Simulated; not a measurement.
# Ge4Nd4In, r2SCAN: a self-consistent calculation at fixed positions

Program: an electronic-structure code (development build), plane waves with its own PAW datasets. The cell is a crystal's, with a point defect. It was generated, and needn't be a real material.

## Input

Lengths are in Å, energies in eV and positions fractional. Keys for the starting density, mixing and convergence are left out.

```yaml
crystal:
  lattice:
    - [7.493741, -0.043392, -0.036656]
    - [-0.043392, 7.262936, -0.120596]
    - [-0.021149, -0.069579, 4.374226]
  atoms:
    - { symbol: Ge, position: [0.399235, 0.884605, 0.960318] }
    - { symbol: Ge, position: [0.173577, 0.382073, 0.053515] }
    - { symbol: Ge, position: [0.62291, 0.126109, 0.024277] }
    - { symbol: Ge, position: [0.885612, 0.62354, 0.961778] }
    - { symbol: Nd, position: [0.17373, 0.702327, 0.508537] }
    - { symbol: Nd, position: [0.302998, 0.16735, 0.492185] }
    - { symbol: Nd, position: [0.794356, 0.294509, 0.519331] }
    - { symbol: Nd, position: [0.665641, 0.839657, 0.495284] }
    - { symbol: In, position: [0.980021, 0.045771, 0.998925] }
kpoints:
  mp_grid: { grid: [3, 3, 4], shift: [0.5, 0.5, 0.0] }
magnetization:
  spin_polarized: false
scf:
  occupations: { method: fermi_dirac, width: 0.1425 }
  lower_state_search: standard
hamiltonian:
  pseudopotentials: { kind: paw }
  xc: r2scan
basis:
  ecutwfc: 500
```

## Result

- Free energy: -52198.9317 eV per cell, -5799.8813 eV per atom (its zero depends on the PAW datasets)
- Energy extrapolated to zero smearing: -52197.7739 eV per cell
- Valence electrons: 125
- k-points at the start of the run: 19
- Spin: not polarised

Electrons near each atom are the smooth valence density's integral over a sphere (radii in Å: Ge 1.40, Nd 1.40, In 1.40). The spheres may overlap, only waves up to 11 Å⁻¹ are summed, and the values aren't ionic charges.

| Atom | Electrons |
|---|---|
| Ge 1 | 13.16 |
| Ge 2 | 12.97 |
| Ge 3 | 13.26 |
| Ge 4 | 12.90 |
| Nd 5 | 11.51 |
| Nd 6 | 11.62 |
| Nd 7 | 11.58 |
| Nd 8 | 11.56 |
| In 9 | 11.54 |

Long-wave Fourier components of the smooth valence density, as its integral over the cell times exp(-iG·r), in electrons:

| h k l | d, Å | Re | Im |
|---|---|---|---|
| 1 0 0 | 7.493 | 6.48 | -0.23 |
| 0 1 0 | 7.260 | 16.8 | -3.96 |
| 1 -1 0 | 5.245 | -21.6 | 4.31 |
| 1 1 0 | 5.183 | -20.3 | 3.66 |
| 0 0 1 | 4.372 | 17.3 | 1.00 |
| 0 1 -1 | 3.801 | 11.8 | -3.52 |
| 1 0 -1 | 3.793 | 8.92 | 0.25 |
| 1 0 1 | 3.760 | 3.06 | 0.47 |
| 2 0 0 | 3.747 | -15.0 | -0.90 |
| 0 1 1 | 3.693 | -2.04 | -1.50 |
| 0 2 0 | 3.630 | -11.4 | -4.90 |
| 1 1 -1 | 3.393 | -15.0 | 0.84 |
| 1 -1 1 | 3.386 | 1.31 | 0.04 |
| 2 -1 0 | 3.346 | 19.2 | -8.08 |

This state isn't known to be the ground state.
